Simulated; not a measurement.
# Zn4Li2, r2SCAN: a self-consistent calculation at fixed positions

Program: an electronic-structure code (development build), plane waves with its own PAW datasets. The cell is a known structure type with other elements put in, then strained and with its atoms displaced. It was generated, and needn't be a real material.

## Input

Lengths are in Å, energies in eV and positions fractional. Keys for the starting density, mixing and convergence are left out.

```yaml
crystal:
  lattice:
    - [-2.060918, 3.20796, 3.217854]
    - [3.946359, -0.036241, -0.071237]
    - [2.002516, 3.208986, -3.254396]
  atoms:
    - { symbol: Zn, position: [0.18544, 0.171693, 0.86632] }
    - { symbol: Zn, position: [0.59772, 0.133648, 0.261174] }
    - { symbol: Zn, position: [0.755968, 0.816127, 0.113511] }
    - { symbol: Zn, position: [0.407267, 0.810924, 0.735331] }
    - { symbol: Li, position: [0.803831, 0.520564, 0.73362] }
    - { symbol: Li, position: [0.220298, 0.441811, 0.314433] }
kpoints:
  mp_grid: { grid: [4, 5, 4], shift: [0.0, 0.5, 0.5] }
magnetization:
  spin_polarized: false
scf:
  occupations: { method: fermi_dirac }
  lower_state_search: "off"
hamiltonian:
  pseudopotentials: { kind: paw }
  xc: r2scan
basis:
  ecutwfc: 500
```

## Result

- Free energy: -13712.0768 eV per cell, -2285.3461 eV per atom (its zero depends on the PAW datasets)
- Energy extrapolated to zero smearing: -13712.0554 eV per cell
- Valence electrons: 54
- k-points at the start of the run: 40
- Spin: not polarised

Electrons near each atom are the smooth valence density's integral over a sphere (radii in Å: Zn 1.40, Li 1.40). The spheres may overlap, only waves up to 11 Å⁻¹ are summed, and the values aren't ionic charges.

| Atom | Electrons |
|---|---|
| Zn 1 | 11.73 |
| Zn 2 | 11.75 |
| Zn 3 | 11.87 |
| Zn 4 | 11.73 |
| Li 5 | 2.97 |
| Li 6 | 2.91 |

Long-wave Fourier components of the smooth valence density, as its integral over the cell times exp(-iG·r), in electrons:

| h k l | d, Å | Re | Im |
|---|---|---|---|
| 0 0 1 | 4.558 | 11.6 | 1.07 |
| 1 0 0 | 4.503 | -11.1 | 0.99 |
| 1 -1 -1 | 3.413 | 14.1 | -0.75 |
| 1 -1 0 | 3.388 | 1.09 | 5.70 |
| 0 1 1 | 3.332 | 1.19 | -1.24 |
| 0 1 0 | 3.304 | 13.2 | 1.48 |
| 1 0 1 | 3.208 | 21.6 | 4.47 |
| 1 0 -1 | 3.199 | -14.4 | -0.61 |
| 2 -1 -1 | 2.356 | -9.98 | -2.84 |
| 1 -1 -2 | 2.352 | 10.3 | -2.46 |
| 2 -1 0 | 2.349 | 16.7 | -3.80 |
| 1 -1 1 | 2.327 | 10.3 | 2.36 |
| 0 1 2 | 2.326 | 10.4 | 0.50 |
| 0 1 -1 | 2.297 | 8.16 | 2.38 |

This state isn't known to be the ground state.
